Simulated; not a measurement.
# HgS4Cd, PBE: a self-consistent calculation at fixed positions

Program: an electronic-structure code (development build), plane waves with its own PAW datasets. The cell is strained, with displaced atoms. It was generated, and needn't be a real material.

## Input

Lengths are in Å, energies in eV and positions fractional. Keys for the starting density, mixing and convergence are left out.

```yaml
crystal:
  lattice:
    - [0.019493, -0.028641, 4.242238]
    - [5.68018, -5.681813, 2.184927]
    - [5.726075, 5.7472, -2.133245]
  atoms:
    - { symbol: Hg, position: [0.032515, 0.993897, 0.994379] }
    - { symbol: S, position: [0.456853, 0.021869, 0.306045] }
    - { symbol: S, position: [0.491244, 0.329761, 0.985781] }
    - { symbol: S, position: [0.165174, 0.964826, 0.711066] }
    - { symbol: S, position: [0.830007, 0.692648, 0.024884] }
    - { symbol: Cd, position: [0.689815, 0.507528, 0.47076] }
kpoints:
  mp_grid: { grid: [5, 3, 3], shift: [0.5, 0.5, 0.5] }
magnetization:
  spin_polarized: false
scf:
  occupations: { method: fermi_dirac, width: 0.0531 }
  lower_state_search: "off"
hamiltonian:
  pseudopotentials: { kind: paw }
  xc: pbe
basis:
  ecutwfc: 420
```

## Result

- Free energy: -25666.9816 eV per cell, -4277.8303 eV per atom (its zero depends on the PAW datasets)
- Energy extrapolated to zero smearing: -25666.8896 eV per cell
- Valence electrons: 64
- k-points at the start of the run: 23
- Spin: not polarised

Electrons near each atom are the smooth valence density's integral over a sphere (radii in Å: Hg 1.40, S 1.32, Cd 1.40). The spheres may overlap, only waves up to 11 Å⁻¹ are summed, and the values aren't ionic charges.

| Atom | Electrons |
|---|---|
| Hg 1 | 18.36 |
| S 2 | 4.79 |
| S 3 | 4.74 |
| S 4 | 4.86 |
| S 5 | 4.75 |
| Cd 6 | 18.45 |

Long-wave Fourier components of the smooth valence density, as its integral over the cell times exp(-iG·r), in electrons:

| h k l | d, Å | Re | Im |
|---|---|---|---|
| 0 0 1 | 8.110 | 7.68 | -2.94 |
| 0 1 0 | 8.016 | 5.97 | 2.34 |
| 0 1 1 | 5.703 | 27.2 | 3.98 |
| 0 1 -1 | 5.699 | 28.1 | -3.89 |
| 0 0 2 | 4.055 | 30.6 | 6.91 |
| 0 2 0 | 4.008 | 32.6 | 0.95 |
| 1 1 -1 | 3.993 | 9.14 | 10.5 |
| 1 1 0 | 3.988 | 16.7 | -16.6 |
| 1 0 -1 | 3.964 | 13.7 | -19.3 |
| 1 0 0 | 3.958 | 5.34 | 10.3 |
| 0 1 2 | 3.619 | -6.04 | -2.66 |
| 0 1 -2 | 3.618 | -9.58 | 4.69 |
| 0 2 1 | 3.594 | -9.51 | 0.98 |
| 0 2 -1 | 3.592 | -3.42 | 5.12 |

This state isn't known to be the ground state.
